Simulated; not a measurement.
# Br6K2Ti, PBE: a self-consistent calculation at fixed positions

Program: an electronic-structure code (development build), plane waves with its own PAW datasets. The cell is a known structure type with other elements put in, at an estimated volume. It was generated, and needn't be a real material.

## Input

Lengths are in Å, energies in eV and positions fractional. Keys for the starting density, mixing and convergence are left out.

```yaml
crystal:
  lattice:
    - [0.0, 5.057306, 5.057306]
    - [5.057306, 0.0, 5.057306]
    - [5.057306, 5.057306, 0.0]
  atoms:
    - { symbol: Br, position: [0.76, 0.24, 0.24] }
    - { symbol: Br, position: [0.24, 0.76, 0.24] }
    - { symbol: Br, position: [0.24, 0.76, 0.76] }
    - { symbol: Br, position: [0.76, 0.24, 0.76] }
    - { symbol: Br, position: [0.24, 0.24, 0.76] }
    - { symbol: Br, position: [0.76, 0.76, 0.24] }
    - { symbol: K, position: [0.25, 0.25, 0.25] }
    - { symbol: K, position: [0.75, 0.75, 0.75] }
    - { symbol: Ti, position: [0.0, 0.0, 0.0] }
kpoints:
  mp_grid: { grid: [3, 3, 3], shift: [0.0, 0.0, 0.0] }
magnetization:
  spin_polarized: false
scf:
  occupations: { method: gaussian, width: 0.1375 }
  lower_state_search: "off"
hamiltonian:
  pseudopotentials: { kind: paw }
  xc: pbe
basis:
  ecutwfc: 420
```

## Result

- Free energy: -22287.0120 eV per cell, -2476.3347 eV per atom (its zero depends on the PAW datasets)
- Energy extrapolated to zero smearing: -22287.0120 eV per cell
- Valence electrons: 72
- k-points at the start of the run: 4
- Spin: not polarised

Electrons near each atom are the smooth valence density's integral over a sphere (radii in Å: Br 1.40, K 1.40, Ti 1.40). The spheres may overlap, only waves up to 11 Å⁻¹ are summed, and the values aren't ionic charges.

| Atom | Electrons |
|---|---|
| Br 1 | 6.15 |
| Br 2 | 6.15 |
| Br 3 | 6.15 |
| Br 4 | 6.15 |
| Br 5 | 6.15 |
| Br 6 | 6.15 |
| K 7 | 7.79 |
| K 8 | 7.79 |
| Ti 9 | 11.18 |

Long-wave Fourier components of the smooth valence density, as the integral over the cell of the density times exp(-iG·r), in electrons:

| h k l | d, Å | Re | Im |
|---|---|---|---|
| 0 0 1 | 5.840 | 12.2 | 0.00 |
| 0 1 0 | 5.840 | 12.2 | 0.00 |
| 1 0 0 | 5.840 | 12.2 | 0.00 |
| 1 1 1 | 5.840 | 12.2 | 0.00 |
| 0 1 1 | 5.057 | 6.14 | 0.00 |
| 1 0 1 | 5.057 | 6.14 | 0.00 |
| 1 1 0 | 5.057 | 6.14 | 0.00 |
| 0 1 -1 | 3.576 | 12.1 | 0.00 |
| 1 0 -1 | 3.576 | 12.1 | 0.00 |
| 1 1 2 | 3.576 | 12.1 | 0.00 |
| 1 2 1 | 3.576 | 12.1 | 0.00 |
| 1 -1 0 | 3.576 | 12.1 | 0.00 |
| 2 1 1 | 3.576 | 12.1 | 0.00 |
| 0 1 2 | 3.050 | 6.88 | 0.00 |

This state isn't known to be the ground state.
